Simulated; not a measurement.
# W3Al6, r2SCAN: a self-consistent calculation at fixed positions

Program: an electronic-structure code (development build), plane waves with its own PAW datasets. The cell matches entry 1528542 of the Crystallography Open Database, at 1.012 times its volume per atom.

## Input

Lengths are in Å, energies in eV and positions fractional. Keys for the starting density, mixing and convergence are left out.

```yaml
crystal:
  lattice:
    - [4.761271, 0.0, 0.0]
    - [-2.380635, 4.123386, 0.0]
    - [0.0, 0.0, 6.632265]
  atoms:
    - { symbol: W, position: [0.5, 0.5, 0.1667] }
    - { symbol: W, position: [0.0, 0.5, 0.83337] }
    - { symbol: W, position: [0.5, 0.0, 0.50003] }
    - { symbol: Al, position: [0.8382, 0.1618, 0.1667] }
    - { symbol: Al, position: [0.6764, 0.8382, 0.83337] }
    - { symbol: Al, position: [0.8382, 0.6764, 0.50003] }
    - { symbol: Al, position: [0.1618, 0.8382, 0.1667] }
    - { symbol: Al, position: [0.3236, 0.1618, 0.83337] }
    - { symbol: Al, position: [0.1618, 0.3236, 0.50003] }
kpoints:
  mp_grid: { grid: [5, 5, 3], shift: [0.0, 0.0, 0.0] }
magnetization:
  spin_polarized: false
scf:
  occupations: { method: gaussian, width: 0.2816 }
  lower_state_search: "off"
hamiltonian:
  pseudopotentials: { kind: paw }
  xc: r2scan
basis:
  ecutwfc: 500
```

## Result

- Free energy: -34434.4308 eV per cell, -3826.0479 eV per atom (its zero depends on the PAW datasets)
- Energy extrapolated to zero smearing: -34434.3183 eV per cell
- Valence electrons: 60
- k-points at the start of the run: 10
- Spin: not polarised

Electrons near each atom are the smooth valence density's integral over a sphere (radii in Å: W 1.40, Al 1.40). The spheres may overlap, only waves up to 11 Å⁻¹ are summed, and the values aren't ionic charges.

| Atom | Electrons |
|---|---|
| W 1 | 12.57 |
| W 2 | 12.57 |
| W 3 | 12.57 |
| Al 4 | 2.63 |
| Al 5 | 2.63 |
| Al 6 | 2.63 |
| Al 7 | 2.63 |
| Al 8 | 2.63 |
| Al 9 | 2.63 |

Long-wave Fourier components of the smooth valence density, as its integral over the cell times exp(-iG·r), in electrons:

| h k l | d, Å | Re | Im |
|---|---|---|---|
| 1 -1 0 | 4.123 | -8.26 | 0.00 |
| 1 0 0 | 4.123 | -8.26 | 0.00 |
| 0 1 0 | 4.123 | -8.26 | 0.00 |
| 1 -1 1 | 3.502 | 7.75 | -13.4 |
| 1 -1 -1 | 3.502 | 7.75 | 13.4 |
| 1 0 1 | 3.502 | 7.75 | 13.4 |
| 1 0 -1 | 3.502 | 7.75 | -13.4 |
| 0 1 1 | 3.502 | -15.5 | 0.00 |
| 0 1 -1 | 3.502 | -15.5 | 0.00 |
| 1 -1 2 | 2.584 | -5.83 | -10.1 |
| 1 -1 -2 | 2.584 | -5.83 | 10.1 |
| 0 1 2 | 2.584 | 11.6 | 0.00 |
| 0 1 -2 | 2.584 | 11.6 | 0.00 |
| 1 0 2 | 2.584 | -5.82 | 10.1 |

This state isn't known to be the ground state.
